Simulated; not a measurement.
# Se4Er2Rb2, PBE: a self-consistent calculation at fixed positions

Program: an electronic-structure code (development build), plane waves with its own PAW datasets. The cell is strained, with displaced atoms. It was generated, and needn't be a real material.

## Input

Lengths are in Å, energies in eV and positions fractional. Keys for the starting density, mixing and convergence are left out.

```yaml
crystal:
  lattice:
    - [6.195618, 3.585927, -0.02976]
    - [-2.085625, 3.621293, -0.023882]
    - [2.059646, 1.139933, 7.70345]
  atoms:
    - { symbol: Se, position: [0.265097, 0.510876, 0.683948] }
    - { symbol: Se, position: [0.773011, 0.918067, 0.678334] }
    - { symbol: Se, position: [0.261524, 0.880442, 0.299003] }
    - { symbol: Se, position: [0.740957, 0.497057, 0.307433] }
    - { symbol: Er, position: [0.040901, 0.441022, 0.506252] }
    - { symbol: Er, position: [0.478285, 0.972627, 0.49571] }
    - { symbol: Rb, position: [0.963252, 0.028873, 0.945982] }
    - { symbol: Rb, position: [0.468025, 0.439862, 0.028405] }
kpoints:
  mp_grid: { grid: [3, 4, 3], shift: [0.5, 0.0, 0.0] }
magnetization:
  spin_polarized: true
scf:
  occupations: { method: fermi_dirac }
hamiltonian:
  pseudopotentials: { kind: paw }
  xc: pbe
basis:
  ecutwfc: 420
```

## Result

- Free energy: -52596.4066 eV per cell, -6574.5508 eV per atom (its zero depends on the PAW datasets)
- Energy extrapolated to zero smearing: -52596.3361 eV per cell
- Valence electrons: 126
- k-points at the start of the run: 19
- Spin: collinear
- Total spin moment of the cell: about 0.0 μB

Electrons near each atom are the smooth valence density's integral over a sphere (radii in Å: Se 1.40, Er 1.40, Rb 1.40). The spheres may overlap, only waves up to 11 Å⁻¹ are summed, and the values aren't ionic charges. The spin moments are the program's own, from other spheres that don't overlap.

| Atom | Electrons | Spin moment, μB |
|---|---|---|
| Se 1 | 15.32 | 0.00 |
| Se 2 | 15.10 | 0.00 |
| Se 3 | 15.27 | -0.01 |
| Se 4 | 15.03 | 0.01 |
| Er 5 | 20.01 | -2.70 |
| Er 6 | 19.98 | 2.71 |
| Rb 7 | 7.51 | 0.00 |
| Rb 8 | 7.51 | 0.00 |

Long-wave Fourier components of the smooth valence density, as its integral over the cell times exp(-iG·r), in electrons:

| h k l | d, Å | Re | Im |
|---|---|---|---|
| 0 0 1 | 7.713 | -48.1 | 0.31 |
| 1 0 0 | 6.855 | -1.69 | -7.48 |
| 1 0 1 | 6.065 | -0.24 | 13.7 |
| 1 0 -1 | 4.518 | 0.91 | -0.44 |
| 0 1 0 | 4.179 | -3.95 | 9.57 |
| 1 0 2 | 3.872 | -2.23 | -3.61 |
| 0 0 2 | 3.856 | 6.13 | -2.49 |
| 0 1 -1 | 3.692 | -0.75 | -8.02 |
| 0 1 1 | 3.656 | 2.98 | -2.35 |
| 1 1 0 | 3.577 | -15.5 | -1.84 |
| 1 -1 0 | 3.559 | -19.9 | 12.4 |
| 2 0 1 | 3.533 | -7.25 | 7.23 |
| 1 -1 1 | 3.448 | -2.88 | 4.34 |
| 1 1 1 | 3.434 | -2.80 | -2.59 |

This state isn't known to be the ground state. An open f shell has many self-consistent states, and a run often ends in a higher one.
